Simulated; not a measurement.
# HoBaFe2O5, a composed functional: a self-consistent calculation at fixed positions

Program: an electronic-structure code (development build), plane waves with its own PAW datasets. The cell is a slab in vacuum. It was generated, and needn't be a real material.

## Input

Lengths are in Å, energies in eV and positions fractional. Keys for the starting density, mixing and convergence are left out.

```yaml
crystal:
  lattice:
    - [3.908271, 0.0, 0.0]
    - [-0.040838, 3.836934, 0.0]
    - [0.0, 0.0, 22.83464374]
  atoms:
    - { symbol: Ho, position: [0.998959, 0.053453, 0.54374363] }
    - { symbol: Ba, position: [0.049551, 0.020721, 0.37224141] }
    - { symbol: Fe, position: [0.515869, 0.469825, 0.46399024] }
    - { symbol: Fe, position: [0.527064, 0.488418, 0.62775859] }
    - { symbol: O, position: [0.510325, 0.39761, 0.37230487] }
    - { symbol: O, position: [0.542827, 0.959182, 0.47886175] }
    - { symbol: O, position: [0.551171, 0.969796, 0.60306705] }
    - { symbol: O, position: [0.017099, 0.454458, 0.46459639] }
    - { symbol: O, position: [0.008784, 0.512802, 0.60572565] }
kpoints:
  mp_grid: { grid: [5, 5, 1], shift: [0.0, 0.0, 0.0] }
magnetization:
  spin_polarized: false
scf:
  occupations: { method: fermi_dirac }
  lower_state_search: "off"
hamiltonian:
  pseudopotentials: { kind: paw }
  xc: { exchange: { b88: 0.24, slater: 0.76 }, correlation: lyp }
efield:
  axis: 3
  dipole_correction: true
  amplitude: 0.036
basis:
  ecutwfc: 420
```

## Result

- Free energy: -28461.7122 eV per cell, -3162.4125 eV per atom (its zero depends on the PAW datasets)
- Energy extrapolated to zero smearing: -28461.1964 eV per cell
- Valence electrons: 93
- k-points at the start of the run: 13
- Spin: not polarised

Electrons near each atom are the smooth valence density's integral over a sphere (radii in Å: Ho 1.40, Ba 1.40, Fe 1.40, O 0.95). The spheres may overlap, only waves up to 11 Å⁻¹ are summed, and the values aren't ionic charges.

| Atom | Electrons |
|---|---|
| Ho 1 | 19.01 |
| Ba 2 | 7.46 |
| Fe 3 | 16.20 |
| Fe 4 | 15.70 |
| O 5 | 5.57 |
| O 6 | 5.61 |
| O 7 | 5.58 |
| O 8 | 5.61 |
| O 9 | 5.58 |

Long-wave Fourier components of the smooth valence density, as its integral over the cell times exp(-iG·r), in electrons:

| h k l | d, Å | Re | Im |
|---|---|---|---|
| 0 0 1 | 22.835 | -78.7 | 7.37 |
| 0 0 2 | 11.417 | 44.2 | -11.5 |
| 0 0 3 | 7.612 | -8.51 | 10.1 |
| 0 0 4 | 5.709 | -11.5 | -3.11 |
| 0 0 5 | 4.567 | 11.1 | -6.69 |
| 1 0 0 | 3.908 | -9.48 | 4.47 |
| 1 0 1 | 3.852 | 3.13 | -5.66 |
| 1 0 -1 | 3.852 | 8.88 | -2.07 |
| 0 1 0 | 3.837 | -9.58 | -11.0 |
| 0 0 6 | 3.806 | 1.50 | 15.0 |
| 0 1 1 | 3.784 | 3.95 | 7.06 |
| 0 1 -1 | 3.784 | 8.21 | 12.0 |
| 1 0 2 | 3.697 | 5.95 | 1.19 |
| 1 0 -2 | 3.697 | -1.79 | 3.45 |

This state isn't known to be the ground state.
